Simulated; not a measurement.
# Tl2CdGeSe4, LC-ωPBE: a self-consistent calculation at fixed positions

Program: an electronic-structure code (development build), plane waves with its own PAW datasets. The cell is a known structure type with other elements put in, then strained and with its atoms displaced. It was generated, and needn't be a real material.

## Input

Lengths are in Å, energies in eV and positions fractional. Keys for the starting density, mixing and convergence are left out.

```yaml
crystal:
  lattice:
    - [-4.007296, 3.957796, 3.3158]
    - [3.995223, -3.990102, 3.339764]
    - [3.962408, 3.945215, -3.354063]
  atoms:
    - { symbol: Tl, position: [0.505374, 0.004843, 0.475484] }
    - { symbol: Tl, position: [0.023267, 0.522292, 0.505123] }
    - { symbol: Cd, position: [0.486896, 0.488097, 0.001471] }
    - { symbol: Ge, position: [0.989526, 0.000996, 0.012832] }
    - { symbol: Se, position: [0.922994, 0.914091, 0.336462] }
    - { symbol: Se, position: [0.02677, 0.389103, 0.001574] }
    - { symbol: Se, position: [0.595107, 0.585615, 0.657706] }
    - { symbol: Se, position: [0.422562, 0.067894, 0.018353] }
kpoints:
  mp_grid: { grid: [2, 2, 2], shift: [0, 0, 0] }
magnetization:
  spin_polarized: false
scf:
  occupations: { method: methfessel_paxton, width: 0.1101 }
hamiltonian:
  pseudopotentials: { kind: paw }
  xc: lc_wpbe
basis:
  ecutwfc: 420
```

## Result

The hybrid ran on the mesh above. Its free energy and density were then corrected to a 4×4×3 mesh, by adding the change that a PBE run showed between the two meshes.

- Free energy: -57297.4197 eV per cell, -7162.1775 eV per atom (its zero depends on the PAW datasets)
- Valence electrons: 124
- k-points at the start of the run: 8
- Spin: not polarised

Electrons near each atom are the smooth valence density's integral over a sphere (radii in Å: Tl 1.40, Cd 1.40, Ge 1.40, Se 1.40). The spheres may overlap, only waves up to 11 Å⁻¹ are summed, and the values aren't ionic charges.

| Atom | Electrons |
|---|---|
| Tl 1 | 11.15 |
| Tl 2 | 11.14 |
| Cd 3 | 18.71 |
| Ge 4 | 12.80 |
| Se 5 | 15.08 |
| Se 6 | 15.00 |
| Se 7 | 15.02 |
| Se 8 | 14.99 |

Long-wave Fourier components of the smooth valence density, as its integral over the cell times exp(-iG·r), in electrons:

| h k l | d, Å | Re | Im |
|---|---|---|---|
| 1 -1 0 | 5.639 | 19.0 | -0.97 |
| 0 0 1 | 5.576 | 21.9 | -4.41 |
| 0 1 -1 | 5.115 | -2.19 | -0.48 |
| 1 0 -1 | 5.114 | -2.17 | 1.88 |
| 0 1 0 | 5.096 | -3.10 | -0.64 |
| 1 0 0 | 5.066 | -3.10 | 3.68 |
| 1 -1 -1 | 3.979 | 15.6 | 0.48 |
| 1 -1 1 | 3.951 | 13.5 | 1.99 |
| 1 1 -1 | 3.328 | -5.74 | -6.02 |
| 1 -2 0 | 3.147 | -7.28 | -31.2 |
| 1 -2 1 | 3.145 | -8.39 | -30.5 |
| 2 -1 -1 | 3.144 | -8.04 | 32.2 |
| 1 0 -2 | 3.134 | -3.29 | -28.7 |
| 0 1 -2 | 3.127 | -2.74 | -33.5 |

This state isn't known to be the ground state.
